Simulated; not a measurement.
# Cs2Y2Zn2Te6, r2SCAN: a self-consistent calculation at fixed positions

Program: an electronic-structure code (development build), plane waves with its own PAW datasets. The cell is strained, with displaced atoms. It was generated, and needn't be a real material.

## Input

Lengths are in Å, energies in eV and positions fractional. Keys for the starting density, mixing and convergence are left out.

```yaml
crystal:
  lattice:
    - [4.155493, -0.039462, 0.021936]
    - [2.152918, -8.373405, -0.171822]
    - [-0.058063, -0.253984, -11.626035]
  atoms:
    - { symbol: Cs, position: [0.74322, 0.548691, 0.746012] }
    - { symbol: Cs, position: [0.21242, 0.48427, 0.248669] }
    - { symbol: "Y", position: [0.974941, 0.96863, 0.991543] }
    - { symbol: "Y", position: [0.897832, 0.014724, 0.507073] }
    - { symbol: Zn, position: [0.416271, 0.079092, 0.729548] }
    - { symbol: Zn, position: [0.508699, 0.948485, 0.273427] }
    - { symbol: Te, position: [0.360502, 0.258707, 0.940284] }
    - { symbol: Te, position: [0.658504, 0.747257, 0.440543] }
    - { symbol: Te, position: [0.593175, 0.73522, 0.064591] }
    - { symbol: Te, position: [0.395777, 0.245832, 0.560419] }
    - { symbol: Te, position: [0.043909, 0.870909, 0.742759] }
    - { symbol: Te, position: [0.921755, 0.132621, 0.269177] }
kpoints:
  mp_grid: { grid: [5, 2, 2], shift: [0.0, 0.5, 0.5] }
magnetization:
  spin_polarized: false
scf:
  occupations: { method: fermi_dirac }
  lower_state_search: "off"
hamiltonian:
  pseudopotentials: { kind: paw }
  xc: r2scan
basis:
  ecutwfc: 500
```

## Result

- Free energy: -67724.8273 eV per cell, -5643.7356 eV per atom (its zero depends on the PAW datasets)
- Energy extrapolated to zero smearing: -67724.8270 eV per cell
- Valence electrons: 160
- k-points at the start of the run: 10
- Spin: not polarised

Electrons near each atom are the smooth valence density's integral over a sphere (radii in Å: Cs 1.40, Y 1.40, Zn 1.40, Te 1.40). The spheres may overlap, only waves up to 11 Å⁻¹ are summed, and the values aren't ionic charges.

| Atom | Electrons |
|---|---|
| Cs 1 | 6.71 |
| Cs 2 | 6.71 |
| Y 3 | 8.74 |
| Y 4 | 9.02 |
| Zn 5 | 11.33 |
| Zn 6 | 11.30 |
| Te 7 | 14.13 |
| Te 8 | 14.26 |
| Te 9 | 14.25 |
| Te 10 | 14.40 |
| Te 11 | 14.32 |
| Te 12 | 14.32 |

Long-wave Fourier components of the smooth valence density, as its integral over the cell times exp(-iG·r), in electrons:

| h k l | d, Å | Re | Im |
|---|---|---|---|
| 0 0 1 | 11.617 | -6.02 | 0.76 |
| 0 1 0 | 8.347 | 43.1 | 0.47 |
| 0 1 1 | 6.924 | -0.12 | 4.40 |
| 0 1 -1 | 6.642 | -12.9 | 1.96 |
| 0 0 2 | 5.809 | -3.63 | 1.48 |
| 0 1 2 | 4.869 | -8.74 | 3.06 |
| 0 1 -2 | 4.673 | -11.5 | -1.47 |
| 0 2 0 | 4.173 | -14.1 | -4.64 |
| 1 1 0 | 4.050 | -19.5 | 5.36 |
| 1 0 0 | 4.014 | -16.1 | 3.59 |
| 0 2 1 | 3.983 | -9.04 | 3.37 |
| 0 2 -1 | 3.874 | 5.18 | 6.78 |
| 0 0 3 | 3.872 | 12.5 | 0.81 |
| 1 1 1 | 3.824 | -11.9 | -5.27 |

This state isn't known to be the ground state.
